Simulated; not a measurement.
# Zr10Si6, a composed functional: a self-consistent calculation at fixed positions

Program: an electronic-structure code (development build), plane waves with its own PAW datasets. The cell is strained, with displaced atoms. It was generated, and needn't be a real material.

## Input

Lengths are in Å, energies in eV and positions fractional. Keys for the starting density, mixing and convergence are left out.

```yaml
crystal:
  lattice:
    - [8.055293, 0.03014, 0.009718]
    - [-4.001544, 7.074177, -0.069943]
    - [0.006849, -0.052967, 5.623683]
  atoms:
    - { symbol: Zr, position: [0.254442, 0.00081, 0.264836] }
    - { symbol: Zr, position: [0.251743, 0.248157, 0.746501] }
    - { symbol: Zr, position: [0.021754, 0.269473, 0.208294] }
    - { symbol: Zr, position: [0.74133, 0.004108, 0.710822] }
    - { symbol: Zr, position: [0.732804, 0.726029, 0.245022] }
    - { symbol: Zr, position: [0.009926, 0.762756, 0.775045] }
    - { symbol: Zr, position: [0.328883, 0.65785, 0.990384] }
    - { symbol: Zr, position: [0.662543, 0.332392, 0.508668] }
    - { symbol: Zr, position: [0.667454, 0.332574, 0.028833] }
    - { symbol: Zr, position: [0.320732, 0.691449, 0.505678] }
    - { symbol: Si, position: [0.615215, 0.972277, 0.274861] }
    - { symbol: Si, position: [0.608026, 0.61756, 0.763885] }
    - { symbol: Si, position: [0.995597, 0.594319, 0.23982] }
    - { symbol: Si, position: [0.369217, 0.998457, 0.811024] }
    - { symbol: Si, position: [0.386979, 0.403123, 0.257539] }
    - { symbol: Si, position: [0.013321, 0.386281, 0.756661] }
kpoints:
  mp_grid: { grid: [3, 3, 3], shift: [0.5, 0.0, 0.5] }
magnetization:
  spin_polarized: false
scf:
  occupations: { method: cold, width: 0.0148 }
  lower_state_search: "off"
hamiltonian:
  pseudopotentials: { kind: paw }
  xc:
    exchange: { pbe: { weight: 1.0, kappa: 0.586, mu: 0.1239 } }
    correlation: lda
basis:
  ecutwfc: 420
```

## Result

- Free energy: -45450.4107 eV per cell, -2840.6507 eV per atom (its zero depends on the PAW datasets)
- Energy extrapolated to zero smearing: -45450.4105 eV per cell
- Valence electrons: 144
- k-points at the start of the run: 14
- Spin: not polarised

Electrons near each atom are the smooth valence density's integral over a sphere (radii in Å: Zr 1.40, Si 1.40). The spheres may overlap, only waves up to 11 Å⁻¹ are summed, and the values aren't ionic charges.

| Atom | Electrons |
|---|---|
| Zr 1 | 9.97 |
| Zr 2 | 10.02 |
| Zr 3 | 10.04 |
| Zr 4 | 9.99 |
| Zr 5 | 10.05 |
| Zr 6 | 9.99 |
| Zr 7 | 10.30 |
| Zr 8 | 10.17 |
| Zr 9 | 10.23 |
| Zr 10 | 10.26 |
| Si 11 | 3.54 |
| Si 12 | 3.45 |
| Si 13 | 3.54 |
| Si 14 | 3.61 |
| Si 15 | 3.54 |
| Si 16 | 3.52 |

Long-wave Fourier components of the smooth valence density, as its integral over the cell times exp(-iG·r), in electrons:

| h k l | d, Å | Re | Im |
|---|---|---|---|
| 0 1 0 | 7.088 | -4.64 | 0.57 |
| 1 0 0 | 7.026 | -4.61 | -3.28 |
| 1 -1 0 | 6.981 | -5.10 | -0.92 |
| 0 0 1 | 5.623 | 1.77 | -0.50 |
| 0 1 -1 | 4.446 | -3.59 | -4.17 |
| 1 0 -1 | 4.405 | 1.59 | -2.90 |
| 1 -1 1 | 4.404 | 0.13 | 0.05 |
| 1 0 1 | 4.375 | 5.09 | -0.47 |
| 0 1 1 | 4.366 | -5.07 | 2.35 |
| 1 -1 -1 | 4.355 | 2.84 | 0.28 |
| 1 1 0 | 4.089 | 9.14 | -2.23 |
| 1 -2 0 | 4.063 | 8.47 | 0.56 |
| 2 -1 0 | 4.028 | 9.46 | 2.05 |
| 0 2 0 | 3.544 | -24.2 | 1.74 |

This state isn't known to be the ground state.
